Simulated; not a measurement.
# Pd2Si2Re, PBE: a self-consistent calculation at fixed positions

Program: an electronic-structure code (development build), plane waves with its own PAW datasets. The cell is a known structure type with other elements put in, then strained and with its atoms displaced. It was generated, and needn't be a real material.

## Input

Lengths are in Å, energies in eV and positions fractional. Keys for the starting density, mixing and convergence are left out.

```yaml
crystal:
  lattice:
    - [-0.027501, 4.005834, 0.027757]
    - [3.980689, -0.027501, 0.021312]
    - [1.951648, 1.956677, -4.533598]
  atoms:
    - { symbol: Pd, position: [0.750764, 0.294184, 0.500905] }
    - { symbol: Pd, position: [0.231177, 0.749639, 0.477672] }
    - { symbol: Si, position: [0.410237, 0.377539, 0.20894] }
    - { symbol: Si, position: [0.624325, 0.60883, 0.772207] }
    - { symbol: Re, position: [0.019709, 0.006221, 0.985579] }
kpoints:
  mp_grid: { grid: [5, 5, 4], shift: [0.0, 0.0, 0.5] }
magnetization:
  spin_polarized: false
scf:
  occupations: { method: fermi_dirac }
  lower_state_search: "off"
hamiltonian:
  pseudopotentials: { kind: paw }
  xc: pbe
basis:
  ecutwfc: 420
```

## Result

- Free energy: -26083.3683 eV per cell, -5216.6737 eV per atom (its zero depends on the PAW datasets)
- Energy extrapolated to zero smearing: -26083.2916 eV per cell
- Valence electrons: 59
- k-points at the start of the run: 50
- Spin: not polarised

Electrons near each atom are the smooth valence density's integral over a sphere (radii in Å: Pd 1.40, Si 1.40, Re 1.40). The spheres may overlap, only waves up to 11 Å⁻¹ are summed, and the values aren't ionic charges.

| Atom | Electrons |
|---|---|
| Pd 1 | 17.82 |
| Pd 2 | 17.80 |
| Si 3 | 4.19 |
| Si 4 | 4.33 |
| Re 5 | 13.25 |

Long-wave Fourier components of the smooth valence density, as its integral over the cell times exp(-iG·r), in electrons:

| h k l | d, Å | Re | Im |
|---|---|---|---|
| 0 0 1 | 4.558 | -17.1 | -0.89 |
| 1 0 0 | 3.686 | 8.76 | -0.84 |
| 0 1 0 | 3.662 | 3.58 | 0.01 |
| 1 0 1 | 3.648 | 3.65 | -0.64 |
| 0 1 1 | 3.633 | 12.7 | -0.18 |
| 1 -1 0 | 2.843 | -12.2 | -5.30 |
| 1 1 1 | 2.804 | -11.8 | -0.27 |
| 1 0 -1 | 2.437 | 6.69 | -1.41 |
| 0 1 -1 | 2.428 | 7.81 | -1.06 |
| 1 -1 -1 | 2.415 | 24.8 | 1.28 |
| 1 -1 1 | 2.410 | 24.6 | 4.95 |
| 1 1 0 | 2.407 | 24.7 | -2.52 |
| 1 0 2 | 2.404 | 10.3 | 1.09 |
| 0 1 2 | 2.402 | 1.01 | 0.95 |

This state isn't known to be the ground state.
